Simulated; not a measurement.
# Cl3K, a composed functional: a self-consistent calculation at fixed positions

Program: an electronic-structure code (development build), plane waves with its own PAW datasets. The cell is a known structure type with other elements put in, at an estimated volume. It was generated, and needn't be a real material.

## Input

Lengths are in Å, energies in eV and positions fractional. Keys for the starting density, mixing and convergence are left out.

```yaml
crystal:
  lattice:
    - [4.882793, 0.0, 0.0]
    - [0.0, 4.882793, 0.0]
    - [0.0, 0.0, 4.882793]
  atoms:
    - { symbol: Cl, position: [0.0, 0.5, 0.5] }
    - { symbol: Cl, position: [0.5, 0.0, 0.5] }
    - { symbol: Cl, position: [0.5, 0.5, 0.0] }
    - { symbol: K, position: [0.0, 0.0, 0.0] }
kpoints:
  mp_grid: { grid: [4, 4, 4], shift: [0.5, 0.5, 0.5] }
magnetization:
  spin_polarized: false
scf:
  occupations: { method: fermi_dirac, width: 0.0637 }
  lower_state_search: "off"
hamiltonian:
  pseudopotentials: { kind: paw }
  xc: { exchange: r2scan, correlation: pbe }
basis:
  ecutwfc: 500
```

## Result

- Free energy: -4795.8271 eV per cell, -1198.9568 eV per atom (its zero depends on the PAW datasets)
- Energy extrapolated to zero smearing: -4795.7595 eV per cell
- Valence electrons: 30
- k-points at the start of the run: 4
- Spin: not polarised

Electrons near each atom are the smooth valence density's integral over a sphere (radii in Å: Cl 1.28, K 1.40). The spheres may overlap, only waves up to 11 Å⁻¹ are summed, and the values aren't ionic charges.

| Atom | Electrons |
|---|---|
| Cl 1 | 5.98 |
| Cl 2 | 5.98 |
| Cl 3 | 5.98 |
| K 4 | 7.79 |

Long-wave Fourier components of the smooth valence density, as its integral over the cell times exp(-iG·r), in electrons:

| h k l | d, Å | Re | Im |
|---|---|---|---|
| 0 0 1 | 4.883 | 1.45 | 0.00 |
| 0 1 0 | 4.883 | 1.45 | 0.00 |
| 1 0 0 | 4.883 | 1.45 | 0.00 |
| 0 1 1 | 3.453 | 1.48 | 0.00 |
| 0 1 -1 | 3.453 | 1.48 | 0.00 |
| 1 0 1 | 3.453 | 1.48 | 0.00 |
| 1 0 -1 | 3.453 | 1.48 | 0.00 |
| 1 1 0 | 3.453 | 1.48 | 0.00 |
| 1 -1 0 | 3.453 | 1.48 | 0.00 |
| 1 1 1 | 2.819 | 14.1 | 0.00 |
| 1 1 -1 | 2.819 | 14.1 | 0.00 |
| 1 -1 1 | 2.819 | 14.1 | 0.00 |
| 1 -1 -1 | 2.819 | 14.1 | 0.00 |
| 0 0 2 | 2.441 | 11.1 | 0.00 |

This state isn't known to be the ground state.
